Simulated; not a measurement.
# Co2NdSi2, PBE: a self-consistent calculation at fixed positions

Program: an electronic-structure code (development build), plane waves with its own PAW datasets. The cell is a known structure type with other elements put in, then strained and with its atoms displaced. It was generated, and needn't be a real material.

## Input

Lengths are in Å, energies in eV and positions fractional. Keys for the starting density, mixing and convergence are left out.

```yaml
crystal:
  lattice:
    - [-0.00128, 3.852657, -0.001617]
    - [3.859357, -0.00128, -0.00407]
    - [1.934427, 1.927829, -5.097453]
  atoms:
    - { symbol: Co, position: [0.739, 0.264787, 0.482943] }
    - { symbol: Co, position: [0.263492, 0.758421, 0.493325] }
    - { symbol: Nd, position: [0.992244, 0.002646, 0.987792] }
    - { symbol: Si, position: [0.385545, 0.379385, 0.239796] }
    - { symbol: Si, position: [0.628376, 0.627842, 0.761353] }
kpoints:
  mp_grid: { grid: [5, 5, 4], shift: [0.0, 0.5, 0.5] }
magnetization:
  spin_polarized: true
scf:
  occupations: { method: gaussian, width: 0.0241 }
hamiltonian:
  pseudopotentials: { kind: paw }
  xc: pbe
basis:
  ecutwfc: 420
```

## Result

- Free energy: -18858.1589 eV per cell, -3771.6318 eV per atom (its zero depends on the PAW datasets)
- Energy extrapolated to zero smearing: -18858.1584 eV per cell
- Valence electrons: 56
- k-points at the start of the run: 50
- Spin: collinear
- Total spin moment of the cell: about 3.4 μB

Electrons near each atom are the smooth valence density's integral over a sphere (radii in Å: Co 1.39, Nd 1.40, Si 1.40). The spheres may overlap, only waves up to 11 Å⁻¹ are summed, and the values aren't ionic charges. The spin moments are the program's own, from other spheres that don't overlap.

| Atom | Electrons | Spin moment, μB |
|---|---|---|
| Co 1 | 16.99 | 0.04 |
| Co 2 | 16.98 | 0.04 |
| Nd 3 | 11.70 | 3.07 |
| Si 4 | 3.88 | 0.00 |
| Si 5 | 3.75 | 0.00 |

Long-wave Fourier components of the smooth valence density, as its integral over the cell times exp(-iG·r), in electrons:

| h k l | d, Å | Re | Im |
|---|---|---|---|
| 0 0 1 | 5.095 | -19.6 | -1.47 |
| 0 1 1 | 3.612 | 5.20 | 0.56 |
| 0 1 0 | 3.607 | 5.15 | -0.04 |
| 1 0 1 | 3.605 | 8.56 | 1.35 |
| 1 0 0 | 3.603 | 3.52 | 0.53 |
| 1 -1 0 | 2.728 | -16.5 | -1.23 |
| 1 1 1 | 2.726 | -16.6 | 0.64 |
| 0 1 2 | 2.552 | 6.92 | 0.77 |
| 1 0 2 | 2.549 | 2.58 | 0.53 |
| 0 0 2 | 2.547 | 26.4 | 4.21 |
| 0 1 -1 | 2.547 | 7.13 | -0.67 |
| 1 0 -1 | 2.547 | 6.95 | -0.26 |
| 1 -1 -1 | 2.405 | 26.7 | -0.26 |
| 1 1 2 | 2.405 | 26.5 | 2.34 |

This state isn't known to be the ground state. An open f shell has many self-consistent states, and a run often ends in a higher one.
